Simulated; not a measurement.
# BH2, a composed functional: a self-consistent calculation at fixed positions

Program: an electronic-structure code (development build), plane waves with its own PAW datasets. The cell is a known structure type with other elements put in, then strained and with its atoms displaced. It was generated, and needn't be a real material.

## Input

Lengths are in Å, energies in eV and positions fractional. Keys for the starting density, mixing and convergence are left out.

```yaml
crystal:
  lattice:
    - [-0.054502, 2.004027, 1.936624]
    - [1.982467, -0.043304, 1.925426]
    - [2.025849, 2.036211, -0.086686]
  atoms:
    - { symbol: B, position: [0.98289, 0.954782, 0.004652] }
    - { symbol: H, position: [0.33441, 0.285515, 0.196925] }
    - { symbol: H, position: [0.712093, 0.750322, 0.77161] }
kpoints:
  mp_grid: { grid: [5, 5, 5], shift: [0, 0, 0] }
magnetization:
  spin_polarized: false
scf:
  occupations: { method: fermi_dirac, width: 0.0115 }
hamiltonian:
  pseudopotentials: { kind: paw }
  xc:
    exchange: pbe
    correlation: pbe
    exx: { coeff: 0.394, omega: 0.309 }
basis:
  ecutwfc: 420
```

## Result

The hybrid ran on the mesh above. Its free energy and density were then corrected to a 8×8×7 mesh, by adding the change that a PBE run showed between the two meshes.

- Free energy: -183.4596 eV per cell, -61.1532 eV per atom (its zero depends on the PAW datasets)
- Valence electrons: 5
- k-points at the start of the run: 63
- Spin: not polarised

Electrons near each atom are the smooth valence density's integral over a sphere (radii in Å: B 1.15, H 0.66). The spheres may overlap, only waves up to 11 Å⁻¹ are summed, and the values aren't ionic charges.

| Atom | Electrons |
|---|---|
| B 1 | 2.46 |
| H 2 | 0.65 |
| H 3 | 0.63 |

Long-wave Fourier components of the smooth valence density, as its integral over the cell times exp(-iG·r), in electrons:

| h k l | d, Å | Re | Im |
|---|---|---|---|
| 0 0 1 | 2.390 | 0.99 | -0.01 |
| 1 0 0 | 2.339 | 0.30 | 0.13 |
| 0 1 0 | 2.321 | 0.53 | 0.20 |
| 1 1 1 | 2.255 | 0.80 | 0.19 |
| 1 0 1 | 2.041 | -0.41 | 0.09 |
| 0 1 1 | 2.030 | -0.42 | 0.13 |
| 1 1 0 | 1.972 | -0.32 | 0.40 |
| 1 0 -1 | 1.450 | 0.33 | -0.08 |
| 0 1 -1 | 1.446 | 0.41 | -0.08 |
| 1 -1 0 | 1.444 | 0.33 | 0.00 |
| 1 1 2 | 1.434 | 0.43 | -0.03 |
| 2 1 1 | 1.392 | 0.24 | -0.12 |
| 1 2 1 | 1.381 | 0.31 | -0.11 |
| 1 0 2 | 1.243 | -0.07 | 0.01 |

This state isn't known to be the ground state.
